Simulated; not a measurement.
# La3Mg3Au3, PBEsol: a self-consistent calculation at fixed positions

Program: an electronic-structure code (development build), plane waves with its own PAW datasets. The cell matches entry 7704961 of the Crystallography Open Database, at 0.989 times its volume per atom.

## Input

Lengths are in Å, energies in eV and positions fractional. Keys for the starting density, mixing and convergence are left out.

```yaml
crystal:
  lattice:
    - [7.76929485, 0.0, 0.0]
    - [-3.88464742, 6.72840702, 0.0]
    - [0.0, 0.0, 4.23925551]
  atoms:
    - { symbol: La, position: [0.58449, 0.0, 0.0] }
    - { symbol: La, position: [0.41551, 0.41551, 0.0] }
    - { symbol: La, position: [0.0, 0.58449, 0.0] }
    - { symbol: Mg, position: [0.239, 0.0, 0.5] }
    - { symbol: Mg, position: [0.761, 0.761, 0.5] }
    - { symbol: Mg, position: [0.0, 0.239, 0.5] }
    - { symbol: Au, position: [0.3333, 0.6667, 0.5] }
    - { symbol: Au, position: [0.6667, 0.3333, 0.5] }
    - { symbol: Au, position: [0.0, 0.0, 0.0] }
kpoints:
  mp_grid: { grid: [3, 3, 4], shift: [0.0, 0.0, 0.0] }
magnetization:
  spin_polarized: false
scf:
  occupations: { method: gaussian, width: 0.0166 }
  lower_state_search: "off"
hamiltonian:
  pseudopotentials: { kind: paw }
  xc: pbesol
basis:
  ecutwfc: 420
```

## Result

- Free energy: -63247.1585 eV per cell, -7027.4621 eV per atom (its zero depends on the PAW datasets)
- Energy extrapolated to zero smearing: -63247.1580 eV per cell
- Valence electrons: 120
- k-points at the start of the run: 12
- Spin: not polarised

Electrons near each atom are the smooth valence density's integral over a sphere (radii in Å: La 1.40, Mg 1.40, Au 1.40). The spheres may overlap, only waves up to 11 Å⁻¹ are summed, and the values aren't ionic charges.

| Atom | Electrons |
|---|---|
| La 1 | 8.20 |
| La 2 | 8.20 |
| La 3 | 8.20 |
| Mg 4 | 8.99 |
| Mg 5 | 9.00 |
| Mg 6 | 8.99 |
| Au 7 | 17.90 |
| Au 8 | 17.90 |
| Au 9 | 17.91 |

Long-wave Fourier components of the smooth valence density, as its integral over the cell times exp(-iG·r), in electrons:

| h k l | d, Å | Re | Im |
|---|---|---|---|
| 0 1 0 | 6.728 | 4.09 | 0.00 |
| 1 0 0 | 6.728 | 4.09 | 0.00 |
| 1 -1 0 | 6.728 | 4.07 | 0.00 |
| 0 0 1 | 4.239 | -20.3 | 0.00 |
| 1 1 0 | 3.885 | 28.5 | -3.86 |
| 1 -2 0 | 3.885 | 28.5 | -3.86 |
| 2 -1 0 | 3.885 | 28.5 | 3.86 |
| 0 1 1 | 3.587 | 14.5 | 0.00 |
| 0 1 -1 | 3.587 | 14.5 | 0.00 |
| 1 0 1 | 3.587 | 14.5 | 0.00 |
| 1 0 -1 | 3.587 | 14.5 | 0.00 |
| 1 -1 1 | 3.587 | 14.5 | 0.00 |
| 1 -1 -1 | 3.587 | 14.5 | 0.00 |
| 0 2 0 | 3.364 | 2.09 | 0.00 |

This state isn't known to be the ground state.
